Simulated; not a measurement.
# O6Ca2Pt2, r2SCAN: a self-consistent calculation at fixed positions

Program: an electronic-structure code (development build), plane waves with its own PAW datasets. The cell matches entry 4343862 of the Crystallography Open Database, at 1.014 times its volume per atom.

## Input

Lengths are in Å, energies in eV and positions fractional. Keys for the starting density, mixing and convergence are left out.

```yaml
crystal:
  lattice:
    - [3.138135, 0.0, 0.0]
    - [1.569067, -4.979699, 0.0]
    - [0.0, 0.0, -7.381027]
  atoms:
    - { symbol: O, position: [0.916, 0.168, 0.75] }
    - { symbol: O, position: [0.084, 0.832, 0.25] }
    - { symbol: Ca, position: [0.2508, 0.4984, 0.75] }
    - { symbol: Ca, position: [0.7492, 0.5016, 0.25] }
    - { symbol: O, position: [0.6245, 0.751, 0.9553] }
    - { symbol: O, position: [0.3755, 0.249, 0.4553] }
    - { symbol: O, position: [0.3755, 0.249, 0.0447] }
    - { symbol: O, position: [0.6245, 0.751, 0.5447] }
    - { symbol: Pt, position: [0.0, 0.0, 0.0] }
    - { symbol: Pt, position: [0.0, 0.0, 0.5] }
kpoints:
  mp_grid: { grid: [6, 4, 3], shift: [0.5, 0.0, 0.5] }
magnetization:
  spin_polarized: false
scf:
  occupations: { method: fermi_dirac }
  lower_state_search: "off"
hamiltonian:
  pseudopotentials: { kind: paw }
  xc: r2scan
basis:
  ecutwfc: 500
```

## Result

- Free energy: -32130.6957 eV per cell, -3213.0696 eV per atom (its zero depends on the PAW datasets)
- Energy extrapolated to zero smearing: -32130.6956 eV per cell
- Valence electrons: 92
- k-points at the start of the run: 24
- Spin: not polarised

Electrons near each atom are the smooth valence density's integral over a sphere (radii in Å: O 0.95, Ca 1.40, Pt 1.40). The spheres may overlap, only waves up to 11 Å⁻¹ are summed, and the values aren't ionic charges.

| Atom | Electrons |
|---|---|
| O 1 | 5.75 |
| O 2 | 5.75 |
| Ca 3 | 8.61 |
| Ca 4 | 8.61 |
| O 5 | 5.72 |
| O 6 | 5.72 |
| O 7 | 5.72 |
| O 8 | 5.72 |
| Pt 9 | 17.44 |
| Pt 10 | 17.44 |

Long-wave Fourier components of the smooth valence density, as its integral over the cell times exp(-iG·r), in electrons:

| h k l | d, Å | Re | Im |
|---|---|---|---|
| 0 1 0 | 4.980 | 19.2 | 0.00 |
| 0 1 1 | 4.128 | 3.49 | 0.00 |
| 0 1 -1 | 4.128 | -3.49 | 0.00 |
| 0 0 2 | 3.691 | 18.5 | 0.00 |
| 1 0 0 | 2.993 | 16.2 | 0.00 |
| 1 1 0 | 2.993 | 16.2 | 0.00 |
| 0 1 2 | 2.965 | 27.8 | 0.00 |
| 0 1 -2 | 2.965 | 27.8 | 0.00 |
| 1 0 1 | 2.774 | 2.91 | 0.00 |
| 1 0 -1 | 2.774 | -2.91 | 0.00 |
| 1 1 1 | 2.774 | -2.91 | 0.00 |
| 1 1 -1 | 2.774 | 2.91 | 0.00 |
| 0 2 0 | 2.490 | 7.35 | 0.00 |
| 0 2 1 | 2.359 | 6.01 | 0.00 |

This state isn't known to be the ground state.
